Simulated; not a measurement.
# LaOs3, r2SCAN: a self-consistent calculation at fixed positions

Program: an electronic-structure code (development build), plane waves with its own PAW datasets. The cell is a known structure type with other elements put in, at an estimated volume. It was generated, and needn't be a real material.

## Input

Lengths are in Å, energies in eV and positions fractional. Keys for the starting density, mixing and convergence are left out.

```yaml
crystal:
  lattice:
    - [4.137096, 0.0, 0.0]
    - [0.0, 4.137096, 0.0]
    - [0.0, 0.0, 4.137096]
  atoms:
    - { symbol: La, position: [0.0, 0.0, 0.0] }
    - { symbol: Os, position: [0.0, 0.5, 0.5] }
    - { symbol: Os, position: [0.5, 0.0, 0.5] }
    - { symbol: Os, position: [0.5, 0.5, 0.0] }
kpoints:
  mp_grid: { grid: [4, 4, 4], shift: [0.0, 0.0, 0.0] }
magnetization:
  spin_polarized: false
scf:
  occupations: { method: fermi_dirac }
  lower_state_search: "off"
hamiltonian:
  pseudopotentials: { kind: paw }
  xc: r2scan
basis:
  ecutwfc: 500
```

## Result

- Free energy: -40454.1260 eV per cell, -10113.5315 eV per atom (its zero depends on the PAW datasets)
- Energy extrapolated to zero smearing: -40454.0408 eV per cell
- Valence electrons: 59
- k-points at the start of the run: 10
- Spin: not polarised

Electrons near each atom are the smooth valence density's integral over a sphere (radii in Å: La 1.40, Os 1.40). The spheres may overlap, only waves up to 11 Å⁻¹ are summed, and the values aren't ionic charges.

| Atom | Electrons |
|---|---|
| La 1 | 8.71 |
| Os 2 | 14.81 |
| Os 3 | 14.81 |
| Os 4 | 14.81 |

Long-wave Fourier components of the smooth valence density, as its integral over the cell times exp(-iG·r), in electrons:

| h k l | d, Å | Re | Im |
|---|---|---|---|
| 0 0 1 | 4.137 | -5.35 | 0.00 |
| 0 1 0 | 4.137 | -5.35 | 0.00 |
| 1 0 0 | 4.137 | -5.35 | 0.00 |
| 0 1 1 | 2.925 | -5.01 | 0.00 |
| 0 1 -1 | 2.925 | -5.01 | 0.00 |
| 1 0 1 | 2.925 | -5.01 | 0.00 |
| 1 0 -1 | 2.925 | -5.01 | 0.00 |
| 1 1 0 | 2.925 | -5.01 | 0.00 |
| 1 -1 0 | 2.925 | -5.01 | 0.00 |
| 1 1 1 | 2.389 | 23.0 | 0.00 |
| 1 1 -1 | 2.389 | 23.0 | 0.00 |
| 1 -1 1 | 2.389 | 23.0 | 0.00 |
| 1 -1 -1 | 2.389 | 23.0 | 0.00 |
| 0 0 2 | 2.068 | 17.8 | 0.00 |

This state isn't known to be the ground state.
